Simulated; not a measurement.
# Pd2Gd, PBE: a self-consistent calculation at fixed positions

Program: an electronic-structure code (development build), plane waves with its own PAW datasets. The cell matches entry 1542020 of the Crystallography Open Database, at 1.036 times its volume per atom.

## Input

Lengths are in Å, energies in eV and positions fractional. Keys for the starting density, mixing and convergence are left out.

```yaml
crystal:
  lattice:
    - [0.0, 4.129089, 0.0]
    - [4.129089, 0.0, 0.0]
    - [2.064545, 2.064545, -4.987082]
  atoms:
    - { symbol: Pd, position: [0.75, 0.25, 0.5] }
    - { symbol: Pd, position: [0.25, 0.75, 0.5] }
    - { symbol: Gd, position: [0.0, 0.0, 0.0] }
kpoints:
  mp_grid: { grid: [5, 5, 4], shift: [0.5, 0.5, 0.0] }
magnetization:
  spin_polarized: false
scf:
  occupations: { method: fermi_dirac }
  lower_state_search: "off"
hamiltonian:
  pseudopotentials: { kind: paw }
  xc: pbe
basis:
  ecutwfc: 420
```

## Result

- Free energy: -23271.6670 eV per cell, -7757.2223 eV per atom (its zero depends on the PAW datasets)
- Energy extrapolated to zero smearing: -23271.1773 eV per cell
- Valence electrons: 54
- k-points at the start of the run: 33
- Spin: not polarised

Electrons near each atom are the smooth valence density's integral over a sphere (radii in Å: Pd 1.40, Gd 1.40). The spheres may overlap, only waves up to 11 Å⁻¹ are summed, and the values aren't ionic charges.

| Atom | Electrons |
|---|---|
| Pd 1 | 17.07 |
| Pd 2 | 17.07 |
| Gd 3 | 15.68 |

Long-wave Fourier components of the smooth valence density, as its integral over the cell times exp(-iG·r), in electrons:

| h k l | d, Å | Re | Im |
|---|---|---|---|
| 0 0 1 | 4.987 | -16.4 | 0.00 |
| 0 1 1 | 3.815 | 12.5 | 0.00 |
| 1 0 1 | 3.815 | 12.5 | 0.00 |
| 0 1 0 | 3.815 | 12.5 | 0.00 |
| 1 0 0 | 3.815 | 12.5 | 0.00 |
| 1 1 1 | 2.920 | -12.3 | 0.00 |
| 1 -1 0 | 2.920 | -12.3 | 0.00 |
| 0 1 2 | 2.590 | 9.21 | 0.00 |
| 1 0 2 | 2.590 | 9.21 | 0.00 |
| 0 1 -1 | 2.590 | 9.21 | 0.00 |
| 1 0 -1 | 2.590 | 9.21 | 0.00 |
| 1 1 2 | 2.520 | 28.8 | 0.00 |
| 1 1 0 | 2.520 | 28.8 | 0.00 |
| 1 -1 1 | 2.520 | 28.8 | 0.00 |

This state isn't known to be the ground state.
